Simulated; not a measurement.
# KFeZr2F11, r2SCAN +U: a self-consistent calculation at fixed positions

Program: an electronic-structure code (development build), plane waves with its own PAW datasets. The cell is a known structure type with other elements put in, at an estimated volume. It was generated, and needn't be a real material.

## Input

Lengths are in Å, energies in eV and positions fractional. Keys for the starting density, mixing and convergence are left out.

```yaml
crystal:
  lattice:
    - [4.726096, 3.510308, 0.0]
    - [4.726096, -3.510308, 0.0]
    - [3.571999, 0.0, -7.252871]
  atoms:
    - { symbol: K, position: [0.0, 0.0, 0.0] }
    - { symbol: Fe, position: [0.0, 0.0, 0.5] }
    - { symbol: Zr, position: [0.50364, 0.50364, 0.76538] }
    - { symbol: Zr, position: [0.49636, 0.49636, 0.23462] }
    - { symbol: F, position: [0.5, 0.5, 0.5] }
    - { symbol: F, position: [0.3301, 0.6699, 0.0] }
    - { symbol: F, position: [0.6699, 0.3301, 0.0] }
    - { symbol: F, position: [0.2504, 0.2504, 0.3503] }
    - { symbol: F, position: [0.7496, 0.7496, 0.6497] }
    - { symbol: F, position: [0.2665, 0.2665, 0.8906] }
    - { symbol: F, position: [0.7335, 0.7335, 0.1094] }
    - { symbol: F, position: [0.2219, 0.8067, 0.6905] }
    - { symbol: F, position: [0.1933, 0.7781, 0.3095] }
    - { symbol: F, position: [0.7781, 0.1933, 0.3095] }
    - { symbol: F, position: [0.8067, 0.2219, 0.6905] }
kpoints:
  mp_grid: { grid: [4, 4, 3], shift: [0.0, 0.0, 0.5] }
magnetization:
  spin_polarized: false
scf:
  occupations: { method: fermi_dirac, width: 0.1106 }
  lower_state_search: "off"
hamiltonian:
  pseudopotentials: { kind: paw }
  xc: r2scan
  hubbard:
    projectors: all-electron-ortho-atomic
    sites: [{ species: Fe, l: d, u_eff: 3.32 }]
basis:
  ecutwfc: 500
```

## Result

- Free energy: -23343.6788 eV per cell, -1556.2453 eV per atom (its zero depends on the PAW datasets)
- Energy extrapolated to zero smearing: -23343.6788 eV per cell
- Valence electrons: 126
- k-points at the start of the run: 17
- Spin: not polarised

Electrons near each atom are the smooth valence density's integral over a sphere (radii in Å: K 1.40, Fe 1.40, Zr 1.40, F 0.96). The spheres may overlap, only waves up to 11 Å⁻¹ are summed, and the values aren't ionic charges.

| Atom | Electrons |
|---|---|
| K 1 | 8.02 |
| Fe 2 | 14.95 |
| Zr 3 | 9.92 |
| Zr 4 | 9.92 |
| F 5 | 6.76 |
| F 6 | 6.76 |
| F 7 | 6.76 |
| F 8 | 6.73 |
| F 9 | 6.73 |
| F 10 | 6.75 |
| F 11 | 6.75 |
| F 12 | 6.73 |
| F 13 | 6.73 |
| F 14 | 6.73 |
| F 15 | 6.73 |

Eigenvalues of the Hubbard occupation matrices (for one spin):

- Fe 2 3d: 0.08 0.08 1.00 1.00 1.00

Long-wave Fourier components of the smooth valence density, as its integral over the cell times exp(-iG·r), in electrons:

| h k l | d, Å | Re | Im |
|---|---|---|---|
| 0 0 1 | 7.253 | -5.49 | 0.00 |
| 0 1 0 | 5.408 | -3.96 | 0.00 |
| 1 0 0 | 5.408 | -3.96 | 0.00 |
| 0 1 1 | 5.074 | -13.6 | 0.00 |
| 1 0 1 | 5.074 | -13.6 | 0.00 |
| 1 1 1 | 4.667 | -6.60 | 0.00 |
| 1 1 0 | 4.240 | 53.4 | 0.00 |
| 0 1 -1 | 3.847 | -8.95 | 0.00 |
| 1 0 -1 | 3.847 | -8.95 | 0.00 |
| 1 1 2 | 3.671 | 1.48 | 0.00 |
| 0 0 2 | 3.626 | 3.84 | 0.00 |
| 1 -1 0 | 3.510 | 34.0 | 0.00 |
| 0 1 2 | 3.503 | 36.8 | 0.00 |
| 1 0 2 | 3.503 | 36.8 | 0.00 |

This state isn't known to be the ground state.
